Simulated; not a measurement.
# Pr4Co4Al2C2, PBE +U: a self-consistent calculation at fixed positions

Program: an electronic-structure code (development build), plane waves with its own PAW datasets. The cell matches entry 7713550 of the Crystallography Open Database, at 1.031 times its volume per atom.

## Input

Lengths are in Å, energies in eV and positions fractional. Keys for the starting density, mixing and convergence are left out.

```yaml
crystal:
  lattice:
    - [0.0, 6.17749383, 0.0]
    - [2.08553048, -3.08874691, 4.46704567]
    - [-4.17106096, 0.0, 8.93409135]
  atoms:
    - { symbol: Pr, position: [0.345095, 0.69019, 0.845095], spin: 2.0 }
    - { symbol: Pr, position: [0.845095, 0.69019, 0.345095], spin: 2.0 }
    - { symbol: Pr, position: [0.154905, 0.30981, 0.654905], spin: 2.0 }
    - { symbol: Pr, position: [0.654905, 0.30981, 0.154905], spin: 2.0 }
    - { symbol: Co, position: [0.29263, 0.0, 0.0], spin: 3.0 }
    - { symbol: Co, position: [0.79263, 0.0, 0.5], spin: 3.0 }
    - { symbol: Co, position: [0.20737, 0.0, 0.5], spin: 3.0 }
    - { symbol: Co, position: [0.70737, 0.0, 0.0], spin: 3.0 }
    - { symbol: Al, position: [0.25, 0.5, 0.25] }
    - { symbol: Al, position: [0.75, 0.5, 0.75] }
    - { symbol: C, position: [0.0, 0.0, 0.0] }
    - { symbol: C, position: [0.5, 0.0, 0.5] }
kpoints:
  mp_grid: { grid: [4, 5, 3], shift: [0.0, 0.0, 0.0] }
magnetization:
  spin_polarized: true
scf:
  occupations: { method: fermi_dirac }
hamiltonian:
  pseudopotentials: { kind: paw }
  xc: pbe
  hubbard:
    projectors: all-electron-ortho-atomic
    sites:
      - { species: Co, l: d, u_eff: 3.32 }
      - { species: Pr, l: f, u_eff: 6.86 }
basis:
  ecutwfc: 420
```

## Result

- Free energy: -49810.7226 eV per cell, -4150.8936 eV per atom (its zero depends on the PAW datasets)
- Energy extrapolated to zero smearing: -49810.5904 eV per cell
- Valence electrons: 134
- k-points at the start of the run: 31 (the crystal's symmetry wasn't imposed)
- Spin: collinear
- Total spin moment of the cell: about 9.1 μB

Electrons near each atom are the smooth valence density's integral over a sphere (radii in Å: Pr 1.40, Co 1.39, Al 1.40, C 1.06). The spheres may overlap, only waves up to 11 Å⁻¹ are summed, and the values aren't ionic charges. The spin moments are the program's own, from other spheres that don't overlap.

| Atom | Electrons | Spin moment, μB |
|---|---|---|
| Pr 1 | 10.37 | 2.01 |
| Pr 2 | 10.37 | 2.02 |
| Pr 3 | 10.37 | 2.02 |
| Pr 4 | 10.37 | 2.02 |
| Co 5 | 17.12 | 1.23 |
| Co 6 | 17.11 | -1.26 |
| Co 7 | 17.12 | 1.23 |
| Co 8 | 17.11 | -1.26 |
| Al 9 | 2.28 | 0.00 |
| Al 10 | 2.28 | 0.00 |
| C 11 | 3.93 | -0.01 |
| C 12 | 3.94 | -0.01 |

Long-wave Fourier components of the smooth valence density, as its integral over the cell times exp(-iG·r), in electrons:

| h k l | d, Å | Re | Im |
|---|---|---|---|
| 1 0 1 | 5.081 | 0.78 | 0.00 |
| 1 -1 -1 | 5.081 | 0.77 | 0.00 |
| 1 0 0 | 4.783 | 0.02 | -0.03 |
| 1 -1 0 | 4.783 | -0.02 | -0.02 |
| 0 1 2 | 4.467 | 43.6 | 0.00 |
| 1 -1 -2 | 3.813 | 0.00 | -0.03 |
| 1 0 2 | 3.813 | 0.00 | -0.03 |
| 0 0 2 | 3.780 | 48.7 | 0.01 |
| 0 1 0 | 3.780 | 48.7 | -0.01 |
| 1 0 -1 | 3.457 | -33.8 | 0.00 |
| 1 -1 1 | 3.457 | -33.8 | 0.00 |
| 2 -1 0 | 3.089 | -14.7 | 0.00 |
| 1 1 2 | 2.900 | -0.02 | -0.01 |
| 2 -1 -1 | 2.859 | 0.02 | -0.02 |

This state isn't known to be the ground state. An open f shell has many self-consistent states, and a run often ends in a higher one.
